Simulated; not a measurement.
# BSi2, a composed functional: a self-consistent calculation at fixed positions

Program: an electronic-structure code (development build), plane waves with its own PAW datasets. The cell is a known structure type with other elements put in, at an estimated volume. It was generated, and needn't be a real material.

## Input

Lengths are in Å, energies in eV and positions fractional. Keys for the starting density, mixing and convergence are left out.

```yaml
crystal:
  lattice:
    - [1.783445, 3.089017, 0.0]
    - [-1.783445, 3.089017, 0.0]
    - [0.0, 0.0, 3.411038]
  atoms:
    - { symbol: B, position: [0.0, 0.0, 0.0] }
    - { symbol: Si, position: [0.3333, 0.3334, 0.5] }
    - { symbol: Si, position: [0.6666, 0.6667, 0.5] }
kpoints:
  mp_grid: { grid: [6, 6, 5], shift: [0.0, 0.0, 0.5] }
magnetization:
  spin_polarized: false
scf:
  occupations: { method: gaussian, width: 0.0716 }
  lower_state_search: "off"
hamiltonian:
  pseudopotentials: { kind: paw }
  xc: { exchange: { rpw86: 0.12, pbe: 0.88 }, correlation: pbe }
basis:
  ecutwfc: 420
```

## Result

- Free energy: -1425.4530 eV per cell, -475.1510 eV per atom (its zero depends on the PAW datasets)
- Energy extrapolated to zero smearing: -1425.4507 eV per cell
- Valence electrons: 11
- k-points at the start of the run: 39
- Spin: not polarised

Electrons near each atom are the smooth valence density's integral over a sphere (radii in Å: B 1.15, Si 1.40). The spheres may overlap, only waves up to 11 Å⁻¹ are summed, and the values aren't ionic charges.

| Atom | Electrons |
|---|---|
| B 1 | 2.32 |
| Si 2 | 4.21 |
| Si 3 | 4.21 |

Long-wave Fourier components of the smooth valence density, as its integral over the cell times exp(-iG·r), in electrons:

| h k l | d, Å | Re | Im |
|---|---|---|---|
| 0 0 1 | 3.411 | -1.51 | 0.00 |
| 0 1 0 | 3.089 | 0.16 | 0.00 |
| 1 0 0 | 3.089 | 0.16 | 0.00 |
| 1 1 0 | 3.089 | 0.16 | 0.00 |
| 0 1 1 | 2.290 | 1.06 | 0.00 |
| 0 1 -1 | 2.290 | 1.06 | 0.00 |
| 1 0 1 | 2.290 | 1.06 | 0.00 |
| 1 0 -1 | 2.290 | 1.06 | 0.00 |
| 1 1 1 | 2.290 | 1.06 | 0.00 |
| 1 1 -1 | 2.290 | 1.06 | 0.00 |
| 1 -1 0 | 1.783 | -0.21 | 0.00 |
| 1 2 0 | 1.783 | -0.21 | 0.00 |
| 2 1 0 | 1.783 | -0.21 | 0.00 |
| 0 0 2 | 1.706 | 0.13 | 0.00 |

This state isn't known to be the ground state.
